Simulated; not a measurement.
# Cr2P2, PBE +U: a self-consistent calculation at fixed positions

Program: an electronic-structure code (development build), plane waves with its own PAW datasets. The cell is a known structure type with other elements put in, at an estimated volume. It was generated, and needn't be a real material.

## Input

Lengths are in Å, energies in eV and positions fractional. Keys for the starting density, mixing and convergence are left out.

```yaml
crystal:
  lattice:
    - [5.03720341, 2.51860171, 2.51860171]
    - [2.51860171, 5.03720341, 2.51860171]
    - [2.51860171, 2.51860171, 5.03720341]
  atoms:
    - { symbol: Cr, position: [0.0, 0.0, 0.0], spin: 3.0 }
    - { symbol: Cr, position: [0.5, 0.5, 0.5], spin: -3.0 }
    - { symbol: P, position: [0.25, 0.25, 0.25] }
    - { symbol: P, position: [0.75, 0.75, 0.75] }
kpoints:
  mp_grid: { grid: [6, 6, 6], shift: [0.5, 0.5, 0.5] }
magnetization:
  spin_polarized: true
scf:
  occupations: { method: fermi_dirac }
hamiltonian:
  pseudopotentials: { kind: paw }
  xc: pbe
  hubbard:
    projectors: all-electron-ortho-atomic
    sites: [{ species: Cr, l: d, u_eff: 6.5 }]
basis:
  ecutwfc: 420
```

## Result

- Free energy: -8260.6530 eV per cell, -2065.1633 eV per atom (its zero depends on the PAW datasets)
- Energy extrapolated to zero smearing: -8260.6277 eV per cell
- Valence electrons: 38
- k-points at the start of the run: 28
- Spin: collinear
- Total spin moment of the cell: about 0.0 μB

Electrons near each atom are the smooth valence density's integral over a sphere (radii in Å: Cr 1.40, P 1.39). The spheres may overlap, only waves up to 11 Å⁻¹ are summed, and the values aren't ionic charges. The spin moments are the program's own, from other spheres that don't overlap.

| Atom | Electrons | Spin moment, μB |
|---|---|---|
| Cr 1 | 13.27 | 3.62 |
| Cr 2 | 13.27 | -3.62 |
| P 3 | 4.67 | 0.00 |
| P 4 | 4.67 | 0.00 |

Long-wave Fourier components of the smooth valence density, as the integral over the cell of the density times exp(-iG·r), in electrons:

| h k l | d, Å | Re | Im |
|---|---|---|---|
| 2 2 2 | 2.908 | 15.1 | 0.00 |
| 0 1 1 | 2.908 | 15.0 | 0.00 |
| 1 0 1 | 2.908 | 15.0 | 0.00 |
| 1 1 0 | 2.908 | 15.0 | 0.00 |
| 1 1 2 | 2.519 | 18.7 | 0.00 |
| 1 2 1 | 2.519 | 18.7 | 0.00 |
| 2 1 1 | 2.519 | 18.7 | 0.00 |
| 2 3 3 | 1.781 | 11.8 | 0.00 |
| 3 2 3 | 1.781 | 11.8 | 0.00 |
| 3 3 2 | 1.781 | 11.8 | 0.00 |
| 0 1 -1 | 1.781 | 11.7 | 0.00 |
| 1 0 -1 | 1.781 | 11.7 | 0.00 |
| 1 -1 0 | 1.781 | 11.7 | 0.00 |
| 3 3 4 | 1.519 | 9.67 | 0.00 |

This state isn't known to be the ground state.
